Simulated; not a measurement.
# Cu2Fe2Co2, PBE: a self-consistent calculation at fixed positions

Program: an electronic-structure code (development build), plane waves with its own PAW datasets. The cell is a known structure type with other elements put in, at an estimated volume. It was generated, and needn't be a real material.

## Input

Lengths are in Å, energies in eV and positions fractional. Keys for the starting density, mixing and convergence are left out.

```yaml
crystal:
  lattice:
    - [1.899928, 3.290768, 0.0]
    - [-1.899928, 3.290768, 0.0]
    - [0.0, 0.0, 4.803313]
  atoms:
    - { symbol: Cu, position: [0.3333, 0.3334, 0.25], spin: 1, spin_axis: [1.0, 0.0, 0.0] }
    - { symbol: Cu, position: [0.6666, 0.6667, 0.75], spin: 1, spin_axis: [-0.5, 0.86602, 0.0] }
    - { symbol: Fe, position: [0.3333, 0.3334, 0.75], spin: 4, spin_axis: [-0.49999, -0.86603, 0.0] }
    - { symbol: Fe, position: [0.6666, 0.6667, 0.25], spin: 4, spin_axis: [1.0, 1.0e-05, 0.0] }
    - { symbol: Co, position: [0.0, 0.0, 0.0], spin: 3, spin_axis: [-0.50002, 0.86602, 0.0] }
    - { symbol: Co, position: [0.0, 0.0, 0.5], spin: 3, spin_axis: [-0.49998, -0.86604, 0.0] }
kpoints:
  mp_grid: { grid: [6, 6, 4], shift: [0.0, 0.0, 0.5] }
magnetization:
  noncollinear: true
  spin_orbit: false
scf:
  occupations: { method: fermi_dirac, width: 0.1028 }
hamiltonian:
  pseudopotentials: { kind: paw }
  xc: pbe
basis:
  ecutwfc: 420
```

## Result

- Free energy: -32461.2706 eV per cell, -5410.2118 eV per atom (its zero depends on the PAW datasets)
- Energy extrapolated to zero smearing: -32461.1964 eV per cell
- Valence electrons: 104
- k-points at the start of the run: 72
- Spin: spinor wavefunctions
- Total spin moment of the cell: about (3.0, -8.0, 0.0) μB

Electrons near each atom are the smooth valence density's integral over a sphere (radii in Å: Cu 1.40, Fe 1.40, Co 1.39). The spheres may overlap, only waves up to 11 Å⁻¹ are summed, and the values aren't ionic charges. The spin moments are the program's own, under a smooth weight round each atom that overlaps its neighbours', so an atom can show some of a neighbour's spin and they needn't add up to the total.

| Atom | Electrons | Spin moment (x, y, z), μB |
|---|---|---|
| Cu 1 | 19.70 | 0.12, -0.32, 0.00 |
| Cu 2 | 19.70 | 0.12, -0.32, 0.00 |
| Fe 3 | 16.44 | 0.84, -2.27, 0.00 |
| Fe 4 | 16.44 | 0.84, -2.27, 0.00 |
| Co 5 | 17.32 | 0.56, -1.50, 0.00 |
| Co 6 | 17.32 | 0.56, -1.50, 0.00 |

Long-wave Fourier components of the smooth valence density, as its integral over the cell times exp(-iG·r), in electrons:

| h k l | d, Å | Re | Im |
|---|---|---|---|
| 1 0 0 | 3.291 | -0.81 | -0.01 |
| 0 1 0 | 3.291 | -0.81 | 0.01 |
| 1 1 0 | 3.291 | -0.80 | 0.00 |
| 1 0 1 | 2.715 | -5.37 | 0.00 |
| 1 0 -1 | 2.715 | 5.37 | 0.00 |
| 0 1 1 | 2.715 | -5.37 | 0.00 |
| 0 1 -1 | 2.715 | 5.37 | 0.00 |
| 1 1 1 | 2.715 | 5.37 | 0.00 |
| 1 1 -1 | 2.715 | -5.37 | 0.00 |
| 0 0 2 | 2.402 | -23.5 | 0.00 |
| 0 1 2 | 1.940 | 37.7 | -0.01 |
| 0 1 -2 | 1.940 | 37.7 | -0.01 |
| 1 0 2 | 1.940 | 37.7 | 0.01 |
| 1 0 -2 | 1.940 | 37.7 | 0.01 |

This state isn't known to be the ground state.
